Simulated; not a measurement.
# PtNi, a composed functional: a self-consistent calculation at fixed positions

Program: an electronic-structure code (development build), plane waves with its own PAW datasets. The cell is a known structure type with other elements put in, at an estimated volume. It was generated, and needn't be a real material.

## Input

Lengths are in Å, energies in eV and positions fractional. Keys for the starting density, mixing and convergence are left out.

```yaml
crystal:
  lattice:
    - [2.719572, 0.0, 0.0]
    - [0.0, 2.719572, 0.0]
    - [0.0, 0.0, 3.332995]
  atoms:
    - { symbol: Pt, position: [0.0, 0.0, 0.0] }
    - { symbol: Ni, position: [0.5, 0.5, 0.5] }
kpoints:
  mp_grid: { grid: [7, 7, 5], shift: [0.5, 0.5, 0.0] }
magnetization:
  spin_polarized: false
scf:
  occupations: { method: fermi_dirac }
  lower_state_search: "off"
hamiltonian:
  pseudopotentials: { kind: paw }
  xc:
    exchange: { pbe: { weight: 1.0, kappa: 0.623, mu: 0.1674 } }
    correlation: pbe
basis:
  ecutwfc: 420
```

## Result

- Free energy: -18252.7470 eV per cell, -9126.3735 eV per atom (its zero depends on the PAW datasets)
- Energy extrapolated to zero smearing: -18252.6914 eV per cell
- Valence electrons: 36
- k-points at the start of the run: 30
- Spin: not polarised

Electrons near each atom are the smooth valence density's integral over a sphere (radii in Å: Pt 1.40, Ni 1.38). The spheres may overlap, only waves up to 11 Å⁻¹ are summed, and the values aren't ionic charges.

| Atom | Electrons |
|---|---|
| Pt 1 | 17.32 |
| Ni 2 | 18.11 |

Long-wave Fourier components of the smooth valence density, as its integral over the cell times exp(-iG·r), in electrons:

| h k l | d, Å | Re | Im |
|---|---|---|---|
| 0 0 1 | 3.333 | -2.43 | 0.00 |
| 0 1 0 | 2.720 | -3.12 | 0.00 |
| 1 0 0 | 2.720 | -3.12 | 0.00 |
| 0 1 1 | 2.107 | 17.8 | 0.00 |
| 0 1 -1 | 2.107 | 17.8 | 0.00 |
| 1 0 1 | 2.107 | 17.8 | 0.00 |
| 1 0 -1 | 2.107 | 17.8 | 0.00 |
| 1 1 0 | 1.923 | 16.0 | 0.00 |
| 1 -1 0 | 1.923 | 16.0 | 0.00 |
| 0 0 2 | 1.667 | 13.2 | 0.00 |
| 1 1 1 | 1.666 | -4.43 | 0.00 |
| 1 1 -1 | 1.666 | -4.43 | 0.00 |
| 1 -1 1 | 1.666 | -4.43 | 0.00 |
| 1 -1 -1 | 1.666 | -4.43 | 0.00 |

This state isn't known to be the ground state.
